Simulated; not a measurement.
# F2Sr2Se2Cu2, PBE +U: a self-consistent calculation at fixed positions

Program: an electronic-structure code (development build), plane waves with its own PAW datasets. The cell matches entry 1528748 of the Crystallography Open Database, at 1.042 times its volume per atom.

## Input

Lengths are in Å, energies in eV and positions fractional. Keys for the starting density, mixing and convergence are left out.

```yaml
crystal:
  lattice:
    - [4.1192036, 0.0, 0.0]
    - [0.0, 4.1192036, 0.0]
    - [0.0, 0.0, 8.96431165]
  atoms:
    - { symbol: F, position: [0.25, 0.75, 0.5] }
    - { symbol: F, position: [0.75, 0.25, 0.5] }
    - { symbol: Sr, position: [0.25, 0.25, 0.1601] }
    - { symbol: Sr, position: [0.75, 0.75, 0.8399] }
    - { symbol: Se, position: [0.25, 0.25, 0.6708] }
    - { symbol: Se, position: [0.75, 0.75, 0.3292] }
    - { symbol: Cu, position: [0.25, 0.75, 0.0], spin: 0.55 }
    - { symbol: Cu, position: [0.75, 0.25, 0.0], spin: 0.55 }
kpoints:
  mp_grid: { grid: [5, 5, 2], shift: [0.5, 0.5, 0.0] }
magnetization:
  spin_polarized: true
scf:
  occupations: { method: fermi_dirac }
  lower_state_search: "off"
hamiltonian:
  pseudopotentials: { kind: paw }
  xc: pbe
  hubbard:
    projectors: all-electron-ortho-atomic
    sites: [{ species: Cu, l: d, u_eff: 1.35 }]
total_charge: 1
basis:
  ecutwfc: 420
```

## Result

- Free energy: -32895.4572 eV per cell, -4111.9322 eV per atom (its zero depends on the PAW datasets)
- Valence electrons: 103
- Spin: collinear
- Total spin moment of the cell: about 2.3 μB

Electrons near each atom are the smooth valence density's integral over a sphere (radii in Å: F 0.96, Sr 1.40, Se 1.40, Cu 1.40). The spheres may overlap, only waves up to 11 Å⁻¹ are summed, and the values aren't ionic charges. The spin moments are the program's own, from other spheres that don't overlap.

| Atom | Electrons | Spin moment, μB |
|---|---|---|
| F 1 | 6.51 | 0.27 |
| F 2 | 6.51 | 0.27 |
| Sr 3 | 8.35 | 0.02 |
| Sr 4 | 8.35 | 0.02 |
| Se 5 | 14.50 | 0.50 |
| Se 6 | 14.50 | 0.50 |
| Cu 7 | 18.62 | 0.03 |
| Cu 8 | 18.62 | 0.03 |

Long-wave Fourier components of the smooth valence density, as its integral over the cell times exp(-iG·r), in electrons:

| h k l | d, Å | Re | Im |
|---|---|---|---|
| 0 0 1 | 8.964 | 18.0 | 0.00 |
| 0 0 2 | 4.482 | 26.0 | 0.00 |
| 0 1 1 | 3.743 | 11.7 | 0.00 |
| 0 1 -1 | 3.743 | -11.7 | 0.00 |
| 1 0 1 | 3.743 | 11.7 | 0.00 |
| 1 0 -1 | 3.743 | -11.7 | 0.00 |
| 0 1 2 | 3.033 | -26.5 | 0.00 |
| 0 1 -2 | 3.033 | 26.5 | 0.00 |
| 1 0 2 | 3.033 | -26.5 | 0.00 |
| 1 0 -2 | 3.033 | 26.5 | 0.00 |
| 0 0 3 | 2.988 | 30.4 | 0.00 |
| 1 1 0 | 2.913 | 9.47 | 0.00 |
| 1 -1 0 | 2.913 | -9.47 | 0.00 |
| 1 1 1 | 2.770 | 22.8 | 0.00 |

This state isn't known to be the ground state.
